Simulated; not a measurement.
# BrSmBi2O3, r2SCAN: a self-consistent calculation at fixed positions

Program: an electronic-structure code (development build), plane waves with its own PAW datasets. The cell is a crystal's, with a point defect. It was generated, and needn't be a real material.

## Input

Lengths are in Å, energies in eV and positions fractional. Keys for the starting density, mixing and convergence are left out.

```yaml
crystal:
  lattice:
    - [3.880575, -0.001084, 0.006195]
    - [-0.001084, 3.897099, 0.001017]
    - [0.014574, 0.002393, 9.123679]
  atoms:
    - { symbol: Br, position: [0.968438, 0.018336, 0.52307] }
    - { symbol: Sm, position: [0.013791, 0.041008, 0.987763] }
    - { symbol: Bi, position: [0.469428, 0.451927, 0.716006] }
    - { symbol: Bi, position: [0.479404, 0.461431, 0.290346] }
    - { symbol: O, position: [0.544912, 0.996077, 0.854311] }
    - { symbol: O, position: [0.045845, 0.445752, 0.843011] }
    - { symbol: O, position: [0.070137, 0.545493, 0.158004] }
kpoints:
  mp_grid: { grid: [5, 5, 2], shift: [0.5, 0.5, 0.0] }
magnetization:
  spin_polarized: false
scf:
  occupations: { method: fermi_dirac, width: 0.0382 }
  lower_state_search: standard
hamiltonian:
  pseudopotentials: { kind: paw }
  xc: r2scan
basis:
  ecutwfc: 500
```

## Result

- Free energy: -37577.3484 eV per cell, -5368.1926 eV per atom (its zero depends on the PAW datasets)
- Energy extrapolated to zero smearing: -37577.3203 eV per cell
- Valence electrons: 71
- k-points at the start of the run: 26
- Spin: not polarised

Electrons near each atom are the smooth valence density's integral over a sphere (radii in Å: Br 1.40, Sm 1.40, Bi 1.40, O 0.95). The spheres may overlap, only waves up to 11 Å⁻¹ are summed, and the values aren't ionic charges.

| Atom | Electrons |
|---|---|
| Br 1 | 6.13 |
| Sm 2 | 13.90 |
| Bi 3 | 12.79 |
| Bi 4 | 12.80 |
| O 5 | 5.74 |
| O 6 | 5.83 |
| O 7 | 5.69 |

Long-wave Fourier components of the smooth valence density, as its integral over the cell times exp(-iG·r), in electrons:

| h k l | d, Å | Re | Im |
|---|---|---|---|
| 0 0 1 | 9.124 | 12.0 | 6.73 |
| 0 0 2 | 4.562 | -8.83 | 6.50 |
| 0 1 0 | 3.897 | -8.90 | -8.62 |
| 1 0 0 | 3.881 | -0.03 | -5.39 |
| 0 1 1 | 3.584 | 11.3 | 4.21 |
| 0 1 -1 | 3.583 | 4.78 | -6.47 |
| 1 0 1 | 3.575 | 11.7 | -4.16 |
| 1 0 -1 | 3.567 | 14.0 | -0.02 |
| 0 0 3 | 3.041 | 2.92 | 4.62 |
| 0 1 2 | 2.964 | 28.9 | 5.60 |
| 0 1 -2 | 2.962 | 23.7 | -3.08 |
| 1 0 2 | 2.961 | 20.9 | -1.19 |
| 1 0 -2 | 2.951 | 24.1 | 6.82 |
| 1 -1 0 | 2.751 | 12.5 | 4.96 |

This state isn't known to be the ground state.
